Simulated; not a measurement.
# K2OsCl6, r2SCAN: a self-consistent calculation at fixed positions

Program: an electronic-structure code (development build), plane waves with its own PAW datasets. The cell is strained, with displaced atoms. It was generated, and needn't be a real material.

## Input

Lengths are in Å, energies in eV and positions fractional. Keys for the starting density, mixing and convergence are left out.

```yaml
crystal:
  lattice:
    - [-0.097571, 5.029697, 4.828478]
    - [4.783521, 0.001557, 4.72935]
    - [4.817657, 4.964706, -0.032579]
  atoms:
    - { symbol: K, position: [0.286008, 0.210272, 0.279711] }
    - { symbol: K, position: [0.741872, 0.785863, 0.749205] }
    - { symbol: Os, position: [0.010139, 0.94951, 0.039372] }
    - { symbol: Cl, position: [0.789151, 0.24031, 0.238972] }
    - { symbol: Cl, position: [0.207591, 0.778202, 0.286706] }
    - { symbol: Cl, position: [0.246451, 0.732587, 0.708032] }
    - { symbol: Cl, position: [0.790264, 0.247554, 0.742527] }
    - { symbol: Cl, position: [0.276782, 0.229409, 0.760866] }
    - { symbol: Cl, position: [0.747651, 0.743635, 0.24569] }
kpoints:
  mp_grid: { grid: [3, 3, 3], shift: [0.5, 0.0, 0.5] }
magnetization:
  spin_polarized: false
scf:
  occupations: { method: fermi_dirac }
  lower_state_search: "off"
hamiltonian:
  pseudopotentials: { kind: paw }
  xc: r2scan
basis:
  ecutwfc: 500
```

## Result

- Free energy: -20994.3334 eV per cell, -2332.7037 eV per atom (its zero depends on the PAW datasets)
- Energy extrapolated to zero smearing: -20994.1868 eV per cell
- Valence electrons: 76
- k-points at the start of the run: 14
- Spin: not polarised

Electrons near each atom are the smooth valence density's integral over a sphere (radii in Å: K 1.40, Os 1.40, Cl 1.28). The spheres may overlap, only waves up to 11 Å⁻¹ are summed, and the values aren't ionic charges.

| Atom | Electrons |
|---|---|
| K 1 | 7.80 |
| K 2 | 7.80 |
| Os 3 | 14.59 |
| Cl 4 | 6.21 |
| Cl 5 | 6.30 |
| Cl 6 | 6.15 |
| Cl 7 | 6.18 |
| Cl 8 | 6.17 |
| Cl 9 | 6.27 |

Long-wave Fourier components of the smooth valence density, as the integral over the cell of the density times exp(-iG·r), in electrons:

| h k l | d, Å | Re | Im |
|---|---|---|---|
| 1 0 0 | 5.734 | 14.8 | -0.77 |
| 0 0 1 | 5.635 | 9.28 | -2.91 |
| 1 1 1 | 5.581 | 9.46 | -0.33 |
| 0 1 0 | 5.578 | 17.3 | 3.90 |
| 1 0 1 | 4.996 | 9.37 | -1.03 |
| 0 1 1 | 4.848 | 9.58 | -1.85 |
| 1 1 0 | 4.794 | 8.92 | 3.01 |
| 1 -1 0 | 3.501 | 12.1 | -5.28 |
| 2 1 1 | 3.482 | 12.6 | -1.16 |
| 1 1 2 | 3.457 | 13.3 | -5.90 |
| 1 0 -1 | 3.456 | 12.5 | 5.45 |
| 0 1 -1 | 3.436 | 10.7 | 4.94 |
| 1 2 1 | 3.363 | 12.1 | -2.75 |
| 2 0 1 | 3.022 | 10.2 | -3.98 |

This state isn't known to be the ground state.
